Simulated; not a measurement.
# Gd6Ge10, PBE: a self-consistent calculation at fixed positions

Program: an electronic-structure code (development build), plane waves with its own PAW datasets. The cell is strained, with displaced atoms. It was generated, and needn't be a real material.

## Input

Lengths are in Å, energies in eV and positions fractional. Keys for the starting density, mixing and convergence are left out.

```yaml
crystal:
  lattice:
    - [-5.610979, -0.032368, 0.054551]
    - [2.740488, 0.151625, 7.101718]
    - [2.854046, 9.180731, 0.143242]
  atoms:
    - { symbol: Gd, position: [0.028973, 0.998876, 0.990454] }
    - { symbol: Gd, position: [0.269337, 0.491491, 0.50268] }
    - { symbol: Gd, position: [0.587259, 0.513396, 0.156666] }
    - { symbol: Gd, position: [0.908877, 0.539355, 0.835438] }
    - { symbol: Gd, position: [0.336805, 0.018003, 0.673986] }
    - { symbol: Gd, position: [0.683993, 0.017541, 0.340402] }
    - { symbol: Ge, position: [0.413312, 0.878859, 0.980459] }
    - { symbol: Ge, position: [0.688214, 0.369308, 0.519083] }
    - { symbol: Ge, position: [0.930637, 0.318957, 0.136291] }
    - { symbol: Ge, position: [0.371396, 0.29589, 0.856667] }
    - { symbol: Ge, position: [0.780409, 0.805088, 0.64444] }
    - { symbol: Ge, position: [0.025855, 0.805529, 0.3556] }
    - { symbol: Ge, position: [0.179969, 0.672268, 0.185821] }
    - { symbol: Ge, position: [0.480036, 0.652945, 0.832988] }
    - { symbol: Ge, position: [0.914311, 0.182727, 0.65034] }
    - { symbol: Ge, position: [0.246188, 0.163779, 0.313543] }
kpoints:
  mp_grid: { grid: [4, 3, 2], shift: [0.5, 0.5, 0.5] }
magnetization:
  spin_polarized: false
scf:
  occupations: { method: fermi_dirac }
  lower_state_search: "off"
hamiltonian:
  pseudopotentials: { kind: paw }
  xc: pbe
basis:
  ecutwfc: 420
```

## Result

- Free energy: -98910.4152 eV per cell, -6181.9009 eV per atom (its zero depends on the PAW datasets)
- Energy extrapolated to zero smearing: -98907.9034 eV per cell
- Valence electrons: 248
- k-points at the start of the run: 12
- Spin: not polarised

Electrons near each atom are the smooth valence density's integral over a sphere (radii in Å: Gd 1.40, Ge 1.40). The spheres may overlap, only waves up to 11 Å⁻¹ are summed, and the values aren't ionic charges.

| Atom | Electrons |
|---|---|
| Gd 1 | 15.90 |
| Gd 2 | 15.89 |
| Gd 3 | 15.87 |
| Gd 4 | 15.96 |
| Gd 5 | 15.88 |
| Gd 6 | 15.87 |
| Ge 7 | 13.01 |
| Ge 8 | 13.09 |
| Ge 9 | 12.98 |
| Ge 10 | 13.00 |
| Ge 11 | 12.96 |
| Ge 12 | 12.96 |
| Ge 13 | 13.04 |
| Ge 14 | 13.10 |
| Ge 15 | 13.19 |
| Ge 16 | 13.01 |

Long-wave Fourier components of the smooth valence density, as its integral over the cell times exp(-iG·r), in electrons:

| h k l | d, Å | Re | Im |
|---|---|---|---|
| 0 0 1 | 9.159 | 0.57 | 3.93 |
| 0 1 0 | 7.124 | -0.90 | -0.25 |
| 0 1 1 | 5.729 | -5.97 | 13.6 |
| 0 1 -1 | 5.523 | -4.84 | 13.7 |
| 1 0 0 | 5.055 | 4.70 | -7.79 |
| 1 0 -1 | 5.047 | 2.78 | 0.37 |
| 1 -1 -1 | 5.022 | -1.90 | -13.1 |
| 1 -1 0 | 4.958 | 7.96 | -5.05 |
| 0 0 2 | 4.580 | -11.3 | 0.66 |
| 1 -1 -2 | 4.001 | -11.9 | -1.10 |
| 1 0 1 | 3.989 | -5.18 | -21.8 |
| 1 0 -2 | 3.977 | -17.2 | 7.40 |
| 0 1 2 | 3.920 | -9.22 | 3.03 |
| 1 -1 1 | 3.906 | 1.05 | 5.15 |

This state isn't known to be the ground state.
